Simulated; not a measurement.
# ThAu2In, r2SCAN: a self-consistent calculation at fixed positions

Program: an electronic-structure code (development build), plane waves with its own PAW datasets. The cell is a known structure type with other elements put in, at an estimated volume, with no exact symmetry. It was generated, and needn't be a real material.

## Input

Lengths are in Å, energies in eV and positions fractional. Keys for the starting density, mixing and convergence are left out.

```yaml
crystal:
  lattice:
    - [0.00617182, 3.37095733, 3.46001989]
    - [3.41152905, -0.05037272, 3.51656443]
    - [3.44362632, 3.45959913, -0.08246999]
  atoms:
    - { symbol: Th, position: [0.484633, 0.486001, 0.513411] }
    - { symbol: Au, position: [0.233773, 0.218875, 0.264536] }
    - { symbol: Au, position: [0.741159, 0.705433, 0.767986] }
    - { symbol: In, position: [0.034543, 0.004751, 0.96722] }
kpoints:
  mp_grid: { grid: [5, 5, 5], shift: [0.0, 0.0, 0.5] }
magnetization:
  spin_polarized: false
scf:
  occupations: { method: cold, width: 0.2301 }
  lower_state_search: "off"
hamiltonian:
  pseudopotentials: { kind: paw }
  xc: r2scan
basis:
  ecutwfc: 500
```

## Result

- Free energy: -45185.5751 eV per cell, -11296.3938 eV per atom (its zero depends on the PAW datasets)
- Energy extrapolated to zero smearing: -45185.5698 eV per cell
- Valence electrons: 63
- k-points at the start of the run: 63
- Spin: not polarised

Electrons near each atom are the smooth valence density's integral over a sphere (radii in Å: Th 1.40, Au 1.40, In 1.40). The spheres may overlap, only waves up to 11 Å⁻¹ are summed, and the values aren't ionic charges.

| Atom | Electrons |
|---|---|
| Th 1 | 8.63 |
| Au 2 | 18.08 |
| Au 3 | 18.10 |
| In 4 | 11.61 |

Long-wave Fourier components of the smooth valence density, as its integral over the cell times exp(-iG·r), in electrons:

| h k l | d, Å | Re | Im |
|---|---|---|---|
| 0 0 1 | 4.077 | 3.35 | 2.43 |
| 0 1 0 | 4.027 | 2.09 | -1.09 |
| 1 1 1 | 3.952 | 3.56 | -0.91 |
| 1 0 0 | 3.941 | 3.78 | -2.52 |
| 1 1 0 | 3.527 | -12.0 | -9.46 |
| 1 0 1 | 3.438 | -12.9 | 0.58 |
| 0 1 1 | 3.424 | -12.7 | -2.06 |
| 0 1 -1 | 2.513 | 26.9 | 5.47 |
| 1 0 -1 | 2.466 | 26.7 | 1.32 |
| 1 2 1 | 2.448 | 25.3 | 8.27 |
| 1 1 2 | 2.440 | 27.0 | 3.16 |
| 2 1 1 | 2.414 | 25.7 | 4.26 |
| 1 -1 0 | 2.413 | 26.4 | -4.05 |
| 1 1 -1 | 2.147 | 2.89 | -2.84 |

This state isn't known to be the ground state.
